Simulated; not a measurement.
# RbNbO3, PBE: a self-consistent calculation at fixed positions

Program: an electronic-structure code (development build), plane waves with its own PAW datasets. The cell is strained, with displaced atoms. It was generated, and needn't be a real material.

## Input

Lengths are in Å, energies in eV and positions fractional. Keys for the starting density, mixing and convergence are left out.

```yaml
crystal:
  lattice:
    - [-4.036371, 0.029311, 0.010128]
    - [0.013939, -2.953012, 2.994334]
    - [-0.028817, 2.912839, 2.954446]
  atoms:
    - { symbol: Rb, position: [0.000534, 0.997181, 0.995239] }
    - { symbol: Nb, position: [0.496729, 0.515972, 0.5275] }
    - { symbol: O, position: [0.006279, 0.454005, 0.456822] }
    - { symbol: O, position: [0.509509, 0.954118, 0.481017] }
    - { symbol: O, position: [0.494348, 0.474308, 0.969585] }
kpoints:
  mp_grid: { grid: [5, 4, 4], shift: [0.5, 0.0, 0.0] }
magnetization:
  spin_polarized: false
scf:
  occupations: { method: fermi_dirac }
  lower_state_search: "off"
hamiltonian:
  pseudopotentials: { kind: paw }
  xc: pbe
basis:
  ecutwfc: 420
```

## Result

- Free energy: -9526.6882 eV per cell, -1905.3376 eV per atom (its zero depends on the PAW datasets)
- Energy extrapolated to zero smearing: -9526.6882 eV per cell
- Valence electrons: 40
- k-points at the start of the run: 42
- Spin: not polarised

Electrons near each atom are the smooth valence density's integral over a sphere (radii in Å: Rb 1.40, Nb 1.40, O 0.95). The spheres may overlap, only waves up to 11 Å⁻¹ are summed, and the values aren't ionic charges.

| Atom | Electrons |
|---|---|
| Rb 1 | 7.56 |
| Nb 2 | 11.97 |
| O 3 | 5.70 |
| O 4 | 5.72 |
| O 5 | 5.73 |

Long-wave Fourier components of the smooth valence density, as the integral over the cell of the density times exp(-iG·r), in electrons:

| h k l | d, Å | Re | Im |
|---|---|---|---|
| 0 1 0 | 4.205 | -8.06 | 0.18 |
| 0 0 1 | 4.148 | -7.87 | 0.67 |
| 1 0 0 | 4.036 | -7.97 | -0.28 |
| 0 1 1 | 2.974 | 5.94 | -2.61 |
| 0 1 -1 | 2.933 | 6.11 | -0.12 |
| 1 -1 0 | 2.922 | 6.44 | 3.15 |
| 1 0 1 | 2.913 | 6.13 | -2.66 |
| 1 1 0 | 2.902 | 6.10 | -1.73 |
| 1 0 -1 | 2.873 | 5.93 | 2.39 |
| 1 1 1 | 2.400 | 8.29 | 6.06 |
| 1 -1 1 | 2.389 | 8.98 | -0.54 |
| 1 -1 -1 | 2.388 | 8.05 | -6.67 |
| 1 1 -1 | 2.356 | 8.95 | -0.16 |
| 0 2 0 | 2.103 | 14.6 | 3.88 |

This state isn't known to be the ground state.
